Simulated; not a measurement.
# HgC4F6, a composed functional: a self-consistent calculation at fixed positions

Program: an electronic-structure code (development build), plane waves with its own PAW datasets. The cell matches entry 4322527 of the Crystallography Open Database, at 1.005 times its volume per atom.

## Input

Lengths are in Å, energies in eV and positions fractional. Keys for the starting density, mixing and convergence are left out.

```yaml
crystal:
  lattice:
    - [4.9648756, 0.0, 0.0]
    - [-1.69449922, 5.48760007, 0.0]
    - [-2.11920846, -2.34082464, 5.57308288]
  atoms:
    - { symbol: Hg, position: [0.0, 0.0, 0.0] }
    - { symbol: C, position: [0.211, 0.131, 0.8091] }
    - { symbol: C, position: [0.789, 0.869, 0.1909] }
    - { symbol: F, position: [0.3881, 0.0127, 0.7443] }
    - { symbol: F, position: [0.6119, 0.9873, 0.2557] }
    - { symbol: C, position: [0.192, 0.324, 0.7372] }
    - { symbol: C, position: [0.808, 0.676, 0.2628] }
    - { symbol: F, position: [0.3306, 0.4104, 0.617] }
    - { symbol: F, position: [0.6694, 0.5896, 0.383] }
    - { symbol: F, position: [0.028, 0.4587, 0.7829] }
    - { symbol: F, position: [0.972, 0.5413, 0.2171] }
kpoints:
  mp_grid: { grid: [4, 4, 3], shift: [0.5, 0.0, 0.0] }
magnetization:
  spin_polarized: false
scf:
  occupations: { method: fermi_dirac }
  lower_state_search: "off"
hamiltonian:
  pseudopotentials: { kind: paw }
  xc: { exchange: { rpbe: 0.52, rpw86: 0.48 }, correlation: lyp }
basis:
  ecutwfc: 420
```

## Result

- Free energy: -19733.1518 eV per cell, -1793.9229 eV per atom (its zero depends on the PAW datasets)
- Energy extrapolated to zero smearing: -19733.1518 eV per cell
- Valence electrons: 78
- k-points at the start of the run: 24
- Spin: not polarised

Electrons near each atom are the smooth valence density's integral over a sphere (radii in Å: Hg 1.40, C 1.06, F 0.96). The spheres may overlap, only waves up to 11 Å⁻¹ are summed, and the values aren't ionic charges.

| Atom | Electrons |
|---|---|
| Hg 1 | 18.88 |
| C 2 | 4.86 |
| C 3 | 4.86 |
| F 4 | 6.82 |
| F 5 | 6.82 |
| C 6 | 5.66 |
| C 7 | 5.66 |
| F 8 | 6.90 |
| F 9 | 6.90 |
| F 10 | 6.85 |
| F 11 | 6.85 |

Long-wave Fourier components of the smooth valence density, as its integral over the cell times exp(-iG·r), in electrons:

| h k l | d, Å | Re | Im |
|---|---|---|---|
| 0 0 1 | 5.573 | 11.6 | 0.00 |
| 0 1 0 | 5.059 | 7.92 | 0.00 |
| 0 1 -1 | 4.779 | 4.55 | 0.00 |
| 1 0 -1 | 4.458 | -4.73 | 0.00 |
| 1 0 0 | 4.265 | 15.7 | 0.00 |
| 1 -1 0 | 4.239 | 15.5 | 0.00 |
| 1 -1 -1 | 3.570 | 7.92 | 0.00 |
| 1 -1 1 | 3.207 | 4.08 | 0.00 |
| 0 1 1 | 3.183 | 33.6 | 0.00 |
| 1 1 -1 | 3.157 | 7.43 | 0.00 |
| 1 0 -2 | 3.014 | 14.6 | 0.00 |
| 0 1 -2 | 2.976 | 12.7 | 0.00 |
| 1 0 1 | 2.839 | 40.4 | 0.00 |
| 0 0 2 | 2.787 | -13.8 | 0.00 |

This state isn't known to be the ground state.
